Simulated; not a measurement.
# BRh3Ce, PBE: a self-consistent calculation at fixed positions

Program: an electronic-structure code (development build), plane waves with its own PAW datasets. The cell is a known structure type with other elements put in, at an estimated volume. It was generated, and needn't be a real material.

## Input

Lengths are in Å, energies in eV and positions fractional. Keys for the starting density, mixing and convergence are left out.

```yaml
crystal:
  lattice:
    - [4.304186, 0.0, 0.0]
    - [0.0, 4.304186, 0.0]
    - [0.0, 0.0, 4.304186]
  atoms:
    - { symbol: B, position: [0.5, 0.5, 0.5] }
    - { symbol: Rh, position: [0.0, 0.5, 0.5] }
    - { symbol: Rh, position: [0.5, 0.0, 0.5] }
    - { symbol: Rh, position: [0.5, 0.5, 0.0] }
    - { symbol: Ce, position: [0.0, 0.0, 0.0] }
kpoints:
  mp_grid: { grid: [4, 4, 4], shift: [0.5, 0.5, 0.5] }
magnetization:
  spin_polarized: false
scf:
  occupations: { method: fermi_dirac }
  lower_state_search: "off"
hamiltonian:
  pseudopotentials: { kind: paw }
  xc: pbe
basis:
  ecutwfc: 420
```

## Result

- Free energy: -25943.9348 eV per cell, -5188.7870 eV per atom (its zero depends on the PAW datasets)
- Energy extrapolated to zero smearing: -25943.8469 eV per cell
- Valence electrons: 66
- k-points at the start of the run: 4
- Spin: not polarised

Electrons near each atom are the smooth valence density's integral over a sphere (radii in Å: B 1.15, Rh 1.40, Ce 1.40). The spheres may overlap, only waves up to 11 Å⁻¹ are summed, and the values aren't ionic charges.

| Atom | Electrons |
|---|---|
| B 1 | 3.16 |
| Rh 2 | 16.35 |
| Rh 3 | 16.35 |
| Rh 4 | 16.35 |
| Ce 5 | 9.36 |

Long-wave Fourier components of the smooth valence density, as its integral over the cell times exp(-iG·r), in electrons:

| h k l | d, Å | Re | Im |
|---|---|---|---|
| 0 0 1 | 4.304 | -8.20 | 0.00 |
| 0 1 0 | 4.304 | -8.20 | 0.00 |
| 1 0 0 | 4.304 | -8.20 | 0.00 |
| 0 1 1 | 3.043 | -4.87 | 0.00 |
| 0 1 -1 | 3.043 | -4.87 | 0.00 |
| 1 0 1 | 3.043 | -4.87 | 0.00 |
| 1 0 -1 | 3.043 | -4.87 | 0.00 |
| 1 1 0 | 3.043 | -4.87 | 0.00 |
| 1 -1 0 | 3.043 | -4.87 | 0.00 |
| 1 1 1 | 2.485 | 28.8 | 0.00 |
| 1 1 -1 | 2.485 | 28.8 | 0.00 |
| 1 -1 1 | 2.485 | 28.8 | 0.00 |
| 1 -1 -1 | 2.485 | 28.8 | 0.00 |
| 0 0 2 | 2.152 | 24.8 | 0.00 |

This state isn't known to be the ground state.
